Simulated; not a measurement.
# Br6TeK2, r2SCAN: a self-consistent calculation at fixed positions

Program: an electronic-structure code (development build), plane waves with its own PAW datasets. The cell matches entry 1534441 of the Crystallography Open Database, at 0.997 times its volume per atom.

## Input

Lengths are in Å, energies in eV and positions fractional. Keys for the starting density, mixing and convergence are left out.

```yaml
crystal:
  lattice:
    - [0.0, 5.384019, 5.384019]
    - [5.384019, 0.0, 5.384019]
    - [5.384019, 5.384019, 0.0]
  atoms:
    - { symbol: Br, position: [0.7518, 0.2482, 0.2482] }
    - { symbol: Br, position: [0.2482, 0.7518, 0.2482] }
    - { symbol: Br, position: [0.2482, 0.7518, 0.7518] }
    - { symbol: Br, position: [0.7518, 0.2482, 0.7518] }
    - { symbol: Br, position: [0.2482, 0.2482, 0.7518] }
    - { symbol: Br, position: [0.7518, 0.7518, 0.2482] }
    - { symbol: Te, position: [0.0, 0.0, 0.0] }
    - { symbol: K, position: [0.25, 0.25, 0.25] }
    - { symbol: K, position: [0.75, 0.75, 0.75] }
kpoints:
  mp_grid: { grid: [3, 3, 3], shift: [0.0, 0.0, 0.0] }
magnetization:
  spin_polarized: false
scf:
  occupations: { method: gaussian, width: 0.0209 }
  lower_state_search: "off"
hamiltonian:
  pseudopotentials: { kind: paw }
  xc: r2scan
basis:
  ecutwfc: 500
```

## Result

- Free energy: -26847.1344 eV per cell, -2983.0149 eV per atom (its zero depends on the PAW datasets)
- Energy extrapolated to zero smearing: -26847.1344 eV per cell
- Valence electrons: 76
- k-points at the start of the run: 4
- Spin: not polarised

Electrons near each atom are the smooth valence density's integral over a sphere (radii in Å: Br 1.40, Te 1.40, K 1.40). The spheres may overlap, only waves up to 11 Å⁻¹ are summed, and the values aren't ionic charges.

| Atom | Electrons |
|---|---|
| Br 1 | 6.08 |
| Br 2 | 6.08 |
| Br 3 | 6.08 |
| Br 4 | 6.08 |
| Br 5 | 6.08 |
| Br 6 | 6.08 |
| Te 7 | 13.86 |
| K 8 | 7.77 |
| K 9 | 7.77 |

Long-wave Fourier components of the smooth valence density, as its integral over the cell times exp(-iG·r), in electrons:

| h k l | d, Å | Re | Im |
|---|---|---|---|
| 0 0 1 | 6.217 | 14.0 | 0.00 |
| 0 1 0 | 6.217 | 14.0 | 0.00 |
| 1 0 0 | 6.217 | 14.0 | 0.00 |
| 1 1 1 | 6.217 | 14.0 | 0.00 |
| 0 1 1 | 5.384 | 9.45 | 0.00 |
| 1 0 1 | 5.384 | 9.45 | 0.00 |
| 1 1 0 | 5.384 | 9.45 | 0.00 |
| 0 1 -1 | 3.807 | 14.6 | 0.00 |
| 1 0 -1 | 3.807 | 14.6 | 0.00 |
| 1 1 2 | 3.807 | 14.6 | 0.00 |
| 1 2 1 | 3.807 | 14.6 | 0.00 |
| 1 -1 0 | 3.807 | 14.6 | 0.00 |
| 2 1 1 | 3.807 | 14.6 | 0.00 |
| 0 1 2 | 3.247 | 9.73 | 0.00 |

This state isn't known to be the ground state.
